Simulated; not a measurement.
# Nd2Se2O2, PBE: a self-consistent calculation at fixed positions

Program: an electronic-structure code (development build), plane waves with its own PAW datasets. The cell is a known structure type with other elements put in, then strained and with its atoms displaced. It was generated, and needn't be a real material.

## Input

Lengths are in Å, energies in eV and positions fractional. Keys for the starting density, mixing and convergence are left out.

```yaml
crystal:
  lattice:
    - [3.872531, 0.095874, -0.042741]
    - [0.095874, 4.056314, 0.027438]
    - [-0.07642, 0.049058, 6.904788]
  atoms:
    - { symbol: Nd, position: [0.203565, 0.225733, 0.191936] }
    - { symbol: Nd, position: [0.797917, 0.748645, 0.81081] }
    - { symbol: Se, position: [0.257093, 0.273335, 0.625947] }
    - { symbol: Se, position: [0.719137, 0.792683, 0.367954] }
    - { symbol: O, position: [0.769021, 0.214439, 0.99423] }
    - { symbol: O, position: [0.264734, 0.751399, 0.023091] }
kpoints:
  mp_grid: { grid: [5, 5, 3], shift: [0.0, 0.0, 0.5] }
magnetization:
  spin_polarized: false
scf:
  occupations: { method: fermi_dirac }
  lower_state_search: "off"
hamiltonian:
  pseudopotentials: { kind: paw }
  xc: pbe
basis:
  ecutwfc: 420
```

## Result

- Free energy: -26741.0806 eV per cell, -4456.8468 eV per atom (its zero depends on the PAW datasets)
- Energy extrapolated to zero smearing: -26740.6101 eV per cell
- Valence electrons: 72
- k-points at the start of the run: 38
- Spin: not polarised

Electrons near each atom are the smooth valence density's integral over a sphere (radii in Å: Nd 1.40, Se 1.40, O 0.95). The spheres may overlap, only waves up to 11 Å⁻¹ are summed, and the values aren't ionic charges.

| Atom | Electrons |
|---|---|
| Nd 1 | 11.64 |
| Nd 2 | 11.54 |
| Se 3 | 15.00 |
| Se 4 | 15.01 |
| O 5 | 5.66 |
| O 6 | 5.63 |

Long-wave Fourier components of the smooth valence density, as its integral over the cell times exp(-iG·r), in electrons:

| h k l | d, Å | Re | Im |
|---|---|---|---|
| 0 0 1 | 6.903 | -0.38 | -1.09 |
| 0 1 0 | 4.052 | 4.00 | -0.10 |
| 1 0 0 | 3.868 | 2.16 | -0.28 |
| 0 1 1 | 3.517 | 4.03 | -3.99 |
| 0 1 -1 | 3.473 | -2.87 | 5.47 |
| 0 0 2 | 3.451 | -2.93 | -0.90 |
| 1 0 -1 | 3.408 | 1.05 | -0.84 |
| 1 0 1 | 3.343 | 6.28 | 2.02 |
| 1 1 0 | 2.869 | -23.6 | 1.94 |
| 1 -1 0 | 2.733 | 22.3 | 6.42 |
| 1 1 -1 | 2.655 | 22.6 | -1.75 |
| 0 1 2 | 2.647 | -25.2 | 2.88 |
| 1 1 1 | 2.643 | 13.5 | -2.39 |
| 0 1 -2 | 2.609 | 25.1 | -4.25 |

This state isn't known to be the ground state.
